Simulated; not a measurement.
# NbF6Rb2, PBE +U: a self-consistent calculation at fixed positions

Program: an electronic-structure code (development build), plane waves with its own PAW datasets. The cell matches entry 4030277 of the Crystallography Open Database, at 0.987 times its volume per atom.

## Input

Lengths are in Å, energies in eV and positions fractional. Keys for the starting density, mixing and convergence are left out.

```yaml
crystal:
  lattice:
    - [3.021696, 5.233727, 0.0]
    - [-3.021696, 5.233727, 0.0]
    - [0.0, 0.0, 4.778847]
  atoms:
    - { symbol: Nb, position: [0.0, 0.0, 0.0] }
    - { symbol: F, position: [0.156, 0.688, 0.202] }
    - { symbol: F, position: [0.156, 0.156, 0.202] }
    - { symbol: F, position: [0.688, 0.156, 0.202] }
    - { symbol: F, position: [0.844, 0.312, 0.798] }
    - { symbol: F, position: [0.312, 0.844, 0.798] }
    - { symbol: F, position: [0.844, 0.844, 0.798] }
    - { symbol: Rb, position: [0.33333, 0.33334, 0.669] }
    - { symbol: Rb, position: [0.66667, 0.66666, 0.331] }
kpoints:
  mp_grid: { grid: [4, 4, 4], shift: [0.0, 0.0, 0.0] }
magnetization:
  spin_polarized: true
scf:
  occupations: { method: fermi_dirac }
hamiltonian:
  pseudopotentials: { kind: paw }
  xc: pbe
  hubbard:
    projectors: all-electron-ortho-atomic
    sites: [{ species: Nb, l: d, u: 1.62, j: 0.75 }]
    double_counting: amf
basis:
  ecutwfc: 420
```

## Result

- Free energy: -15946.8379 eV per cell, -1771.8709 eV per atom (its zero depends on the PAW datasets)
- Energy extrapolated to zero smearing: -15946.8312 eV per cell
- Valence electrons: 73
- k-points at the start of the run: 13
- Spin: collinear
- Total spin moment of the cell: about 1.0 μB

Electrons near each atom are the smooth valence density's integral over a sphere (radii in Å: Nb 1.40, F 0.96, Rb 1.40). The spheres may overlap, only waves up to 11 Å⁻¹ are summed, and the values aren't ionic charges. The spin moments are the program's own, from other spheres that don't overlap.

| Atom | Electrons | Spin moment, μB |
|---|---|---|
| Nb 1 | 12.70 | 0.41 |
| F 2 | 6.78 | 0.02 |
| F 3 | 6.78 | 0.02 |
| F 4 | 6.78 | 0.02 |
| F 5 | 6.78 | 0.02 |
| F 6 | 6.78 | 0.02 |
| F 7 | 6.78 | 0.02 |
| Rb 8 | 7.45 | 0.00 |
| Rb 9 | 7.45 | 0.00 |

Eigenvalues of the Hubbard occupation matrices (spin up; spin down):

- Nb 1 4d: 0.22 0.22 0.28 0.28 0.94; 0.16 0.22 0.22 0.28 0.28

Long-wave Fourier components of the smooth valence density, as its integral over the cell times exp(-iG·r), in electrons:

| h k l | d, Å | Re | Im |
|---|---|---|---|
| 0 1 0 | 5.234 | 12.9 | 0.00 |
| 1 0 0 | 5.234 | 12.9 | 0.00 |
| 1 1 0 | 5.234 | 12.9 | 0.00 |
| 0 0 1 | 4.779 | 14.8 | 0.00 |
| 0 1 1 | 3.529 | 11.9 | 0.00 |
| 0 1 -1 | 3.529 | 13.5 | 0.00 |
| 1 0 1 | 3.529 | 11.9 | 0.00 |
| 1 0 -1 | 3.529 | 13.5 | 0.00 |
| 1 1 1 | 3.529 | 13.5 | 0.00 |
| 1 1 -1 | 3.529 | 11.9 | 0.00 |
| 1 -1 0 | 3.022 | 4.66 | 0.00 |
| 1 2 0 | 3.022 | 4.66 | 0.00 |
| 2 1 0 | 3.022 | 4.66 | 0.00 |
| 0 2 0 | 2.617 | -12.5 | 0.00 |

This state isn't known to be the ground state.
